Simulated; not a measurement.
# Os2Mg4F8, revPBE: a self-consistent calculation at fixed positions

Program: an electronic-structure code (development build), plane waves with its own PAW datasets. The cell is a known structure type with other elements put in, at an estimated volume. It was generated, and needn't be a real material.

## Input

Lengths are in Å, energies in eV and positions fractional. Keys for the starting density, mixing and convergence are left out.

```yaml
crystal:
  lattice:
    - [0.0, 4.17098999, 4.17098999]
    - [4.17098999, 0.0, 4.17098999]
    - [4.17098999, 4.17098999, 0.0]
  atoms:
    - { symbol: Os, position: [0.125, 0.125, 0.125] }
    - { symbol: Os, position: [0.875, 0.875, 0.875] }
    - { symbol: Mg, position: [0.5, 0.5, 0.5] }
    - { symbol: Mg, position: [0.0, 0.5, 0.5] }
    - { symbol: Mg, position: [0.5, 0.5, 0.0] }
    - { symbol: Mg, position: [0.5, 0.0, 0.5] }
    - { symbol: F, position: [0.2416, 0.2416, 0.2416] }
    - { symbol: F, position: [0.2248, 0.7584, 0.7584] }
    - { symbol: F, position: [0.2416, 0.2416, 0.7752] }
    - { symbol: F, position: [0.7584, 0.2248, 0.7584] }
    - { symbol: F, position: [0.7752, 0.2416, 0.2416] }
    - { symbol: F, position: [0.7584, 0.7584, 0.7584] }
    - { symbol: F, position: [0.2416, 0.7752, 0.2416] }
    - { symbol: F, position: [0.7584, 0.7584, 0.2248] }
kpoints:
  mp_grid: { grid: [4, 4, 4], shift: [0.0, 0.0, 0.0] }
magnetization:
  spin_polarized: false
scf:
  occupations: { method: tetrahedron }
  lower_state_search: "off"
hamiltonian:
  pseudopotentials: { kind: paw }
  xc: revpbe
basis:
  ecutwfc: 420
```

## Result

- Free energy: -36937.9721 eV per cell, -2638.4266 eV per atom (its zero depends on the PAW datasets)
- Valence electrons: 128
- k-points at the start of the run: 8
- Spin: not polarised

Electrons near each atom are the smooth valence density's integral over a sphere (radii in Å: Os 1.40, Mg 1.40, F 0.96). The spheres may overlap, only waves up to 11 Å⁻¹ are summed, and the values aren't ionic charges.

| Atom | Electrons |
|---|---|
| Os 1 | 18.06 |
| Os 2 | 18.06 |
| Mg 3 | 9.36 |
| Mg 4 | 9.36 |
| Mg 5 | 9.36 |
| Mg 6 | 9.36 |
| F 7 | 7.04 |
| F 8 | 7.04 |
| F 9 | 7.04 |
| F 10 | 7.04 |
| F 11 | 7.04 |
| F 12 | 7.04 |
| F 13 | 7.04 |
| F 14 | 7.04 |

Long-wave Fourier components of the smooth valence density, as its integral over the cell times exp(-iG·r), in electrons:

| h k l | d, Å | Re | Im |
|---|---|---|---|
| 0 0 1 | 4.816 | 5.02 | 0.00 |
| 0 1 0 | 4.816 | 5.02 | 0.00 |
| 1 0 0 | 4.816 | 5.02 | 0.00 |
| 1 1 1 | 4.816 | -5.02 | 0.00 |
| 0 1 -1 | 2.949 | 18.8 | 0.00 |
| 1 0 -1 | 2.949 | 18.8 | 0.00 |
| 1 1 2 | 2.949 | -18.8 | 0.00 |
| 1 2 1 | 2.949 | -18.8 | 0.00 |
| 1 -1 0 | 2.949 | 18.8 | 0.00 |
| 2 1 1 | 2.949 | -18.8 | 0.00 |
| 0 1 2 | 2.515 | -24.4 | 0.00 |
| 0 2 1 | 2.515 | -24.4 | 0.00 |
| 1 0 2 | 2.515 | -24.4 | 0.00 |
| 1 1 -1 | 2.515 | 24.4 | 0.00 |

This state isn't known to be the ground state.
